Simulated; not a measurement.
# Ce2Zn4Mg2, PBE: a self-consistent calculation at fixed positions

Program: an electronic-structure code (development build), plane waves with its own PAW datasets. The cell is strained, with displaced atoms. It was generated, and needn't be a real material.

## Input

Lengths are in Å, energies in eV and positions fractional. Keys for the starting density, mixing and convergence are left out.

```yaml
crystal:
  lattice:
    - [-3.419896, -0.000909, 3.532712]
    - [3.405126, -0.006094, 3.517942]
    - [-0.005185, 7.067312, -0.007003]
  atoms:
    - { symbol: Ce, position: [0.012972, 0.989803, 0.991616], spin: 1.0 }
    - { symbol: Ce, position: [0.480239, 0.486502, 0.511581], spin: -1.0 }
    - { symbol: Zn, position: [0.016988, 0.532057, 0.217079] }
    - { symbol: Zn, position: [0.533148, 0.031885, 0.755213] }
    - { symbol: Zn, position: [0.971208, 0.505308, 0.758463] }
    - { symbol: Zn, position: [0.52355, 0.962005, 0.264814] }
    - { symbol: Mg, position: [0.009087, 0.978518, 0.506654] }
    - { symbol: Mg, position: [0.491625, 0.510072, 0.016358] }
kpoints:
  mp_grid: { grid: [4, 4, 3], shift: [0.0, 0.0, 0.0] }
magnetization:
  spin_polarized: true
scf:
  occupations: { method: fermi_dirac }
hamiltonian:
  pseudopotentials: { kind: paw }
  xc: pbe
basis:
  ecutwfc: 420
```

## Result

- Free energy: -30276.8575 eV per cell, -3784.6072 eV per atom (its zero depends on the PAW datasets)
- Energy extrapolated to zero smearing: -30276.6551 eV per cell
- Valence electrons: 92
- k-points at the start of the run: 26
- Spin: collinear
- Total spin moment of the cell: about -0.1 μB

Electrons near each atom are the smooth valence density's integral over a sphere (radii in Å: Ce 1.40, Zn 1.40, Mg 1.40). The spheres may overlap, only waves up to 11 Å⁻¹ are summed, and the values aren't ionic charges. The spin moments are the program's own, from other spheres that don't overlap.

| Atom | Electrons | Spin moment, μB |
|---|---|---|
| Ce 1 | 9.42 | 0.51 |
| Ce 2 | 9.38 | -0.62 |
| Zn 3 | 11.25 | 0.00 |
| Zn 4 | 11.26 | 0.00 |
| Zn 5 | 11.26 | 0.00 |
| Zn 6 | 11.21 | 0.00 |
| Mg 7 | 8.90 | 0.00 |
| Mg 8 | 8.95 | 0.00 |

Long-wave Fourier components of the smooth valence density, as its integral over the cell times exp(-iG·r), in electrons:

| h k l | d, Å | Re | Im |
|---|---|---|---|
| 0 0 1 | 7.067 | 2.19 | 0.96 |
| 1 0 0 | 4.914 | 0.15 | 1.81 |
| 0 1 0 | 4.893 | -0.32 | 4.32 |
| 1 0 -1 | 4.035 | 3.90 | -1.04 |
| 1 0 1 | 4.034 | -2.65 | 1.33 |
| 0 1 -1 | 4.028 | -11.2 | -0.15 |
| 0 1 1 | 4.019 | 0.39 | 1.35 |
| 0 0 2 | 3.534 | -9.17 | -2.85 |
| 1 1 0 | 3.525 | -8.74 | 5.89 |
| 1 -1 0 | 3.413 | -9.44 | -0.45 |
| 1 1 -1 | 3.157 | -1.02 | -1.40 |
| 1 1 1 | 3.152 | -1.99 | -0.73 |
| 1 -1 1 | 3.075 | 2.64 | 0.25 |
| 1 -1 -1 | 3.071 | -6.06 | 1.28 |

This state isn't known to be the ground state. An open f shell has many self-consistent states, and a run often ends in a higher one.
